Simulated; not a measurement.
# Br8Pa2, r2SCAN: a self-consistent calculation at fixed positions

Program: an electronic-structure code (development build), plane waves with its own PAW datasets. The cell matches entry 1527192 of the Crystallography Open Database, at 1.029 times its volume per atom.

## Input

Lengths are in Å, energies in eV and positions fractional. Keys for the starting density, mixing and convergence are left out.

```yaml
crystal:
  lattice:
    - [-4.453848, 4.453848, 4.016236]
    - [4.453848, -4.453848, 4.016236]
    - [4.453848, 4.453848, -4.016236]
  atoms:
    - { symbol: Br, position: [0.361, 0.804, 0.557] }
    - { symbol: Br, position: [0.804, 0.747, 0.443] }
    - { symbol: Br, position: [0.747, 0.804, 0.943] }
    - { symbol: Br, position: [0.804, 0.361, 0.057] }
    - { symbol: Br, position: [0.639, 0.196, 0.443] }
    - { symbol: Br, position: [0.196, 0.639, 0.943] }
    - { symbol: Br, position: [0.253, 0.196, 0.057] }
    - { symbol: Br, position: [0.196, 0.253, 0.557] }
    - { symbol: Pa, position: [0.125, 0.875, 0.25] }
    - { symbol: Pa, position: [0.875, 0.125, 0.75] }
kpoints:
  mp_grid: { grid: [3, 3, 3], shift: [0.5, 0.5, 0.5] }
magnetization:
  spin_polarized: false
scf:
  occupations: { method: fermi_dirac }
  lower_state_search: "off"
hamiltonian:
  pseudopotentials: { kind: paw }
  xc: r2scan
basis:
  ecutwfc: 500
```

## Result

- Free energy: -49674.2418 eV per cell, -4967.4242 eV per atom (its zero depends on the PAW datasets)
- Energy extrapolated to zero smearing: -49673.9886 eV per cell
- Valence electrons: 82
- k-points at the start of the run: 6
- Spin: not polarised

Electrons near each atom are the smooth valence density's integral over a sphere (radii in Å: Br 1.40, Pa 1.40). The spheres may overlap, only waves up to 11 Å⁻¹ are summed, and the values aren't ionic charges.

| Atom | Electrons |
|---|---|
| Br 1 | 6.15 |
| Br 2 | 6.15 |
| Br 3 | 6.15 |
| Br 4 | 6.15 |
| Br 5 | 6.15 |
| Br 6 | 6.15 |
| Br 7 | 6.15 |
| Br 8 | 6.15 |
| Pa 9 | 9.59 |
| Pa 10 | 9.59 |

Long-wave Fourier components of the smooth valence density, as its integral over the cell times exp(-iG·r), in electrons:

| h k l | d, Å | Re | Im |
|---|---|---|---|
| 0 1 0 | 5.965 | 13.5 | 0.00 |
| 0 1 -1 | 5.965 | -13.5 | 0.00 |
| 1 0 0 | 5.965 | 13.5 | 0.00 |
| 1 0 -1 | 5.965 | 13.5 | 0.00 |
| 1 -1 1 | 4.454 | -19.7 | 0.00 |
| 1 -1 -1 | 4.454 | 19.7 | 0.00 |
| 0 1 1 | 3.569 | -0.20 | 0.00 |
| 0 1 -2 | 3.569 | 0.20 | 0.00 |
| 1 0 1 | 3.569 | 0.20 | 0.00 |
| 1 0 -2 | 3.569 | 0.20 | 0.00 |
| 1 -2 0 | 3.569 | 0.20 | 0.00 |
| 1 -2 1 | 3.569 | 0.20 | 0.00 |
| 2 -1 0 | 3.569 | 0.20 | 0.00 |
| 2 -1 -1 | 3.569 | -0.20 | 0.00 |

This state isn't known to be the ground state.
